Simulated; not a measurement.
# LiAl2O6Pb, a composed functional: a self-consistent calculation at fixed positions

Program: an electronic-structure code (development build), plane waves with its own PAW datasets. The cell is a known structure type with other elements put in, then strained and with its atoms displaced. It was generated, and needn't be a real material.

## Input

Lengths are in Å, energies in eV and positions fractional. Keys for the starting density, mixing and convergence are left out.

```yaml
crystal:
  lattice:
    - [5.220928, 0.022816, -0.048892]
    - [-2.590705, 4.508348, -0.004609]
    - [-0.068608, -0.047078, 7.174394]
  atoms:
    - { symbol: Li, position: [0.976866, 0.995302, 0.008996] }
    - { symbol: Al, position: [0.26124, 0.608872, 0.013666] }
    - { symbol: Al, position: [0.653678, 0.293123, 0.001352] }
    - { symbol: O, position: [0.980215, 0.588254, 0.135097] }
    - { symbol: O, position: [0.342368, 0.342446, 0.076339] }
    - { symbol: O, position: [0.621949, 0.006476, 0.137679] }
    - { symbol: O, position: [0.380675, 0.993795, 0.867887] }
    - { symbol: O, position: [0.639735, 0.648838, 0.887451] }
    - { symbol: O, position: [0.012084, 0.378375, 0.847449] }
    - { symbol: Pb, position: [0.956729, 0.958893, 0.532595] }
kpoints:
  mp_grid: { grid: [4, 4, 3], shift: [0.0, 0.0, 0.5] }
magnetization:
  spin_polarized: false
scf:
  occupations: { method: fermi_dirac }
  lower_state_search: "off"
hamiltonian:
  pseudopotentials: { kind: paw }
  xc:
    exchange: { pbe: { weight: 1.0, kappa: 1.007, mu: 0.1289 } }
    correlation: { pbe: { weight: 1.0, beta: 0.0589 } }
basis:
  ecutwfc: 420
```

## Result

- Free energy: -16369.4054 eV per cell, -1636.9405 eV per atom (its zero depends on the PAW datasets)
- Energy extrapolated to zero smearing: -16369.2167 eV per cell
- Valence electrons: 59
- k-points at the start of the run: 26
- Spin: not polarised

Electrons near each atom are the smooth valence density's integral over a sphere (radii in Å: Li 1.40, Al 1.40, O 0.95, Pb 1.40). The spheres may overlap, only waves up to 11 Å⁻¹ are summed, and the values aren't ionic charges.

| Atom | Electrons |
|---|---|
| Li 1 | 3.42 |
| Al 2 | 4.80 |
| Al 3 | 4.40 |
| O 4 | 5.71 |
| O 5 | 5.69 |
| O 6 | 5.59 |
| O 7 | 5.56 |
| O 8 | 5.45 |
| O 9 | 5.63 |
| Pb 10 | 11.59 |

Long-wave Fourier components of the smooth valence density, as its integral over the cell times exp(-iG·r), in electrons:

| h k l | d, Å | Re | Im |
|---|---|---|---|
| 0 0 1 | 7.173 | 19.7 | 3.44 |
| 1 0 0 | 4.537 | 7.74 | 2.78 |
| 0 1 0 | 4.519 | 6.71 | 1.10 |
| 1 -1 0 | 4.504 | 5.35 | 1.47 |
| 1 0 -1 | 3.875 | -11.7 | -4.19 |
| 0 1 -1 | 3.846 | -10.1 | -4.66 |
| 1 -1 -1 | 3.831 | -8.54 | -2.57 |
| 0 1 1 | 3.802 | -10.8 | -2.31 |
| 1 -1 1 | 3.797 | -9.86 | 3.36 |
| 1 0 1 | 3.796 | -9.41 | -1.63 |
| 0 0 2 | 3.587 | 11.2 | -3.29 |
| 1 0 -2 | 2.845 | 3.66 | 4.10 |
| 0 1 -2 | 2.827 | 7.29 | 3.31 |
| 1 -1 -2 | 2.819 | 13.3 | 1.11 |

This state isn't known to be the ground state.
